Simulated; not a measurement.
# Ge2O2Cl, a composed functional: a self-consistent calculation at fixed positions

Program: an electronic-structure code (development build), plane waves with its own PAW datasets. The cell is a known structure type with other elements put in, then strained and with its atoms displaced. It was generated, and needn't be a real material.

## Input

Lengths are in Å, energies in eV and positions fractional. Keys for the starting density, mixing and convergence are left out.

```yaml
crystal:
  lattice:
    - [-0.033943, 3.552901, -0.04867]
    - [3.548577, -0.033943, -0.005519]
    - [1.766491, 1.840389, -5.786838]
  atoms:
    - { symbol: Ge, position: [0.155745, 0.18075, 0.713684] }
    - { symbol: Ge, position: [0.86185, 0.838221, 0.295019] }
    - { symbol: O, position: [0.753211, 0.246035, 0.506583] }
    - { symbol: O, position: [0.249006, 0.761747, 0.498051] }
    - { symbol: Cl, position: [0.50268, 0.500305, 0.008015] }
kpoints:
  mp_grid: { grid: [5, 5, 3], shift: [0.0, 0.5, 0.5] }
magnetization:
  spin_polarized: false
scf:
  occupations: { method: gaussian, width: 0.0291 }
  lower_state_search: "off"
hamiltonian:
  pseudopotentials: { kind: paw }
  xc: { exchange: { rpbe: 0.88, rpw86: 0.12 }, correlation: pbe }
basis:
  ecutwfc: 420
```

## Result

- Free energy: -10830.5288 eV per cell, -2166.1058 eV per atom (its zero depends on the PAW datasets)
- Energy extrapolated to zero smearing: -10830.5284 eV per cell
- Valence electrons: 47
- k-points at the start of the run: 38
- Spin: not polarised

Electrons near each atom are the smooth valence density's integral over a sphere (radii in Å: Ge 1.40, O 0.95, Cl 1.28). The spheres may overlap, only waves up to 11 Å⁻¹ are summed, and the values aren't ionic charges.

| Atom | Electrons |
|---|---|
| Ge 1 | 12.69 |
| Ge 2 | 12.70 |
| O 3 | 5.66 |
| O 4 | 5.66 |
| Cl 5 | 6.21 |

Long-wave Fourier components of the smooth valence density, as its integral over the cell times exp(-iG·r), in electrons:

| h k l | d, Å | Re | Im |
|---|---|---|---|
| 0 0 1 | 5.758 | -11.5 | 0.04 |
| 1 0 1 | 3.421 | 8.13 | -0.75 |
| 0 1 1 | 3.394 | 10.6 | -1.06 |
| 0 1 0 | 3.387 | 6.09 | -0.58 |
| 1 0 0 | 3.367 | 8.33 | -0.61 |
| 0 0 2 | 2.879 | -4.27 | 0.31 |
| 1 0 2 | 2.644 | -18.4 | 2.09 |
| 0 1 2 | 2.610 | -17.5 | 1.97 |
| 0 1 -1 | 2.601 | -20.4 | 0.41 |
| 1 0 -1 | 2.571 | -18.6 | 0.35 |
| 1 -1 0 | 2.534 | 11.9 | -0.10 |
| 1 1 1 | 2.486 | 11.5 | -2.21 |
| 1 -1 1 | 2.335 | 3.02 | 0.03 |
| 1 -1 -1 | 2.305 | 7.72 | 0.25 |

This state isn't known to be the ground state.
